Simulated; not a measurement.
# Cu2As2Sr, r2SCAN: a self-consistent calculation at fixed positions

Program: an electronic-structure code (development build), plane waves with its own PAW datasets. The cell is a known structure type with other elements put in, at an estimated volume. It was generated, and needn't be a real material.

## Input

Lengths are in Å, energies in eV and positions fractional. Keys for the starting density, mixing and convergence are left out.

```yaml
crystal:
  lattice:
    - [0.0, 4.358241, 0.0]
    - [4.358241, 0.0, 0.0]
    - [2.179121, 2.179121, -5.188383]
  atoms:
    - { symbol: Cu, position: [0.75, 0.25, 0.5] }
    - { symbol: Cu, position: [0.25, 0.75, 0.5] }
    - { symbol: As, position: [0.379, 0.379, 0.242] }
    - { symbol: As, position: [0.621, 0.621, 0.758] }
    - { symbol: Sr, position: [0.0, 0.0, 0.0] }
kpoints:
  mp_grid: { grid: [5, 5, 4], shift: [0.0, 0.0, 0.0] }
magnetization:
  spin_polarized: false
scf:
  occupations: { method: fermi_dirac, width: 0.0358 }
  lower_state_search: "off"
hamiltonian:
  pseudopotentials: { kind: paw }
  xc: r2scan
basis:
  ecutwfc: 500
```

## Result

- Free energy: -26549.5416 eV per cell, -5309.9083 eV per atom (its zero depends on the PAW datasets)
- Energy extrapolated to zero smearing: -26549.5386 eV per cell
- Valence electrons: 78
- k-points at the start of the run: 33
- Spin: not polarised

Electrons near each atom are the smooth valence density's integral over a sphere (radii in Å: Cu 1.40, As 1.40, Sr 1.40). The spheres may overlap, only waves up to 11 Å⁻¹ are summed, and the values aren't ionic charges.

| Atom | Electrons |
|---|---|
| Cu 1 | 18.49 |
| Cu 2 | 18.49 |
| As 3 | 14.19 |
| As 4 | 14.19 |
| Sr 5 | 8.00 |

Long-wave Fourier components of the smooth valence density, as its integral over the cell times exp(-iG·r), in electrons:

| h k l | d, Å | Re | Im |
|---|---|---|---|
| 0 0 1 | 5.188 | -25.9 | 0.00 |
| 0 1 0 | 4.018 | -11.0 | 0.00 |
| 0 1 1 | 4.018 | -11.0 | 0.00 |
| 1 0 0 | 4.018 | -11.0 | 0.00 |
| 1 0 1 | 4.018 | -11.0 | 0.00 |
| 1 1 1 | 3.082 | -4.38 | 0.00 |
| 1 -1 0 | 3.082 | -4.38 | 0.00 |
| 1 0 2 | 2.709 | 16.3 | 0.00 |
| 0 1 2 | 2.709 | 16.3 | 0.00 |
| 0 1 -1 | 2.709 | 16.3 | 0.00 |
| 1 0 -1 | 2.709 | 16.3 | 0.00 |
| 1 1 0 | 2.650 | 32.3 | 0.00 |
| 1 -1 1 | 2.650 | 32.3 | 0.00 |
| 1 1 2 | 2.650 | 32.3 | 0.00 |

This state isn't known to be the ground state.
